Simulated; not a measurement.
# Sr2CaSO6, revPBE: a self-consistent calculation at fixed positions

Program: an electronic-structure code (development build), plane waves with its own PAW datasets. The cell is disordered. It was generated, and needn't be a real material.

## Input

Lengths are in Å, energies in eV and positions fractional. Keys for the starting density, mixing and convergence are left out.

```yaml
crystal:
  lattice:
    - [4.197732, 0.219485, 0.687217]
    - [0.452333, 6.066704, -0.856101]
    - [-0.259222, 0.822281, 5.498823]
  atoms:
    - { symbol: Sr, position: [0.490801, 0.197627, 0.605007] }
    - { symbol: Sr, position: [0.064724, 0.675772, 0.782509] }
    - { symbol: Ca, position: [0.668779, 0.641808, 0.318723] }
    - { symbol: S, position: [0.827235, 0.03316, 0.124536] }
    - { symbol: O, position: [0.30897, 0.166974, 0.087852] }
    - { symbol: O, position: [0.257182, 0.900201, 0.178714] }
    - { symbol: O, position: [0.301326, 0.448809, 0.115862] }
    - { symbol: O, position: [0.538128, 0.901025, 0.92595] }
    - { symbol: O, position: [0.978731, 0.942212, 0.436655] }
    - { symbol: O, position: [0.029658, 0.20933, 0.349007] }
kpoints:
  mp_grid: { grid: [4, 3, 3], shift: [0.0, 0.5, 0.5] }
magnetization:
  spin_polarized: false
scf:
  occupations: { method: fermi_dirac }
  lower_state_search: "off"
hamiltonian:
  pseudopotentials: { kind: paw }
  xc: revpbe
basis:
  ecutwfc: 420
```

## Result

- Free energy: -13219.2007 eV per cell, -1321.9201 eV per atom (its zero depends on the PAW datasets)
- Energy extrapolated to zero smearing: -13219.0746 eV per cell
- Valence electrons: 72
- k-points at the start of the run: 19
- Spin: not polarised

Electrons near each atom are the smooth valence density's integral over a sphere (radii in Å: Sr 1.40, Ca 1.40, S 1.32, O 0.95). The spheres may overlap, only waves up to 11 Å⁻¹ are summed, and the values aren't ionic charges.

| Atom | Electrons |
|---|---|
| Sr 1 | 8.10 |
| Sr 2 | 8.13 |
| Ca 3 | 8.54 |
| S 4 | 5.65 |
| O 5 | 5.46 |
| O 6 | 5.56 |
| O 7 | 5.50 |
| O 8 | 5.59 |
| O 9 | 5.64 |
| O 10 | 5.57 |

Long-wave Fourier components of the smooth valence density, as its integral over the cell times exp(-iG·r), in electrons:

| h k l | d, Å | Re | Im |
|---|---|---|---|
| 0 1 0 | 6.112 | 11.6 | 1.59 |
| 0 0 1 | 5.525 | 3.36 | -14.1 |
| 1 0 0 | 4.206 | -0.85 | -6.96 |
| 0 1 -1 | 4.114 | 3.85 | 5.99 |
| 0 1 1 | 4.083 | -1.79 | 0.51 |
| 1 1 0 | 3.641 | -4.71 | 3.50 |
| 1 0 1 | 3.561 | -7.54 | -11.1 |
| 1 -1 0 | 3.312 | 7.78 | -3.04 |
| 1 1 1 | 3.191 | -20.4 | -2.61 |
| 1 0 -1 | 3.167 | -4.86 | -6.25 |
| 0 2 0 | 3.056 | -1.84 | -5.18 |
| 1 -1 1 | 2.974 | -0.59 | -9.55 |
| 1 1 -1 | 2.909 | 6.23 | 5.29 |
| 0 0 2 | 2.762 | -2.23 | -1.12 |

This state isn't known to be the ground state.
